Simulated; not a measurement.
# F4Be2, r2SCAN: a self-consistent calculation at fixed positions

Program: an electronic-structure code (development build), plane waves with its own PAW datasets. The system is an isolated atom, molecule or cluster in a periodic box.

## Input

Lengths are in Å, energies in eV and positions fractional. Keys for the starting density, mixing and convergence are left out.

```yaml
crystal:
  lattice:
    - [15.711475, 0.0, 0.0]
    - [0.0, 15.711475, 0.0]
    - [0.0, 0.0, 15.711475]
  atoms:
    - { symbol: F, position: [0.5, 0.5, 0.5] }
    - { symbol: Be, position: [0.490013885, 0.515158906, 0.589242522] }
    - { symbol: F, position: [0.513458606, 0.598329397, 0.609490825] }
    - { symbol: F, position: [0.538658347, 0.454755116, 0.631239003] }
    - { symbol: F, position: [0.404176595, 0.50090944, 0.610615731] }
    - { symbol: Be, position: [0.568391484, 0.373215586, 0.645487809] }
kpoints:
  mp_grid: { grid: [1, 1, 1], shift: [0.0, 0.0, 0.0] }
magnetization:
  spin_polarized: false
scf:
  occupations: { method: fermi_dirac }
  lower_state_search: "off"
hamiltonian:
  pseudopotentials: { kind: paw }
  xc: r2scan
basis:
  ecutwfc: 500
```

## Result

- Free energy: -3423.0564 eV per cell, -570.5094 eV per atom (its zero depends on the PAW datasets)
- Energy extrapolated to zero smearing: -3422.9208 eV per cell
- Valence electrons: 32
- k-points at the start of the run: 1
- Spin: not polarised

Electrons near each atom are the smooth valence density's integral over a sphere (radii in Å: F 0.96, Be 1.31). The spheres may overlap, only waves up to 11 Å⁻¹ are summed, and the values aren't ionic charges.

| Atom | Electrons |
|---|---|
| F 1 | 6.74 |
| Be 2 | 9.50 |
| F 3 | 6.75 |
| F 4 | 6.92 |
| F 5 | 6.75 |
| Be 6 | 3.05 |

Long-wave Fourier components of the smooth valence density, as its integral over the cell times exp(-iG·r), in electrons:

| h k l | d, Å | Re | Im |
|---|---|---|---|
| 0 0 1 | 15.711 | -25.2 | 16.2 |
| 0 1 0 | 15.711 | -29.6 | 1.56 |
| 1 0 0 | 15.711 | -29.9 | -1.40 |
| 0 1 1 | 11.110 | 22.8 | -16.1 |
| 0 1 -1 | 11.110 | 24.1 | 13.1 |
| 1 0 1 | 11.110 | 24.4 | -13.6 |
| 1 0 -1 | 11.110 | 23.0 | 16.2 |
| 1 1 0 | 11.110 | 28.1 | 0.06 |
| 1 -1 0 | 11.110 | 27.1 | 3.40 |
| 1 1 1 | 9.071 | -22.4 | 13.9 |
| 1 1 -1 | 9.071 | -22.1 | -13.7 |
| 1 -1 1 | 9.071 | -23.4 | 9.90 |
| 1 -1 -1 | 9.071 | -20.1 | -16.1 |
| 0 0 2 | 7.856 | 9.39 | -22.8 |

This state isn't known to be the ground state.
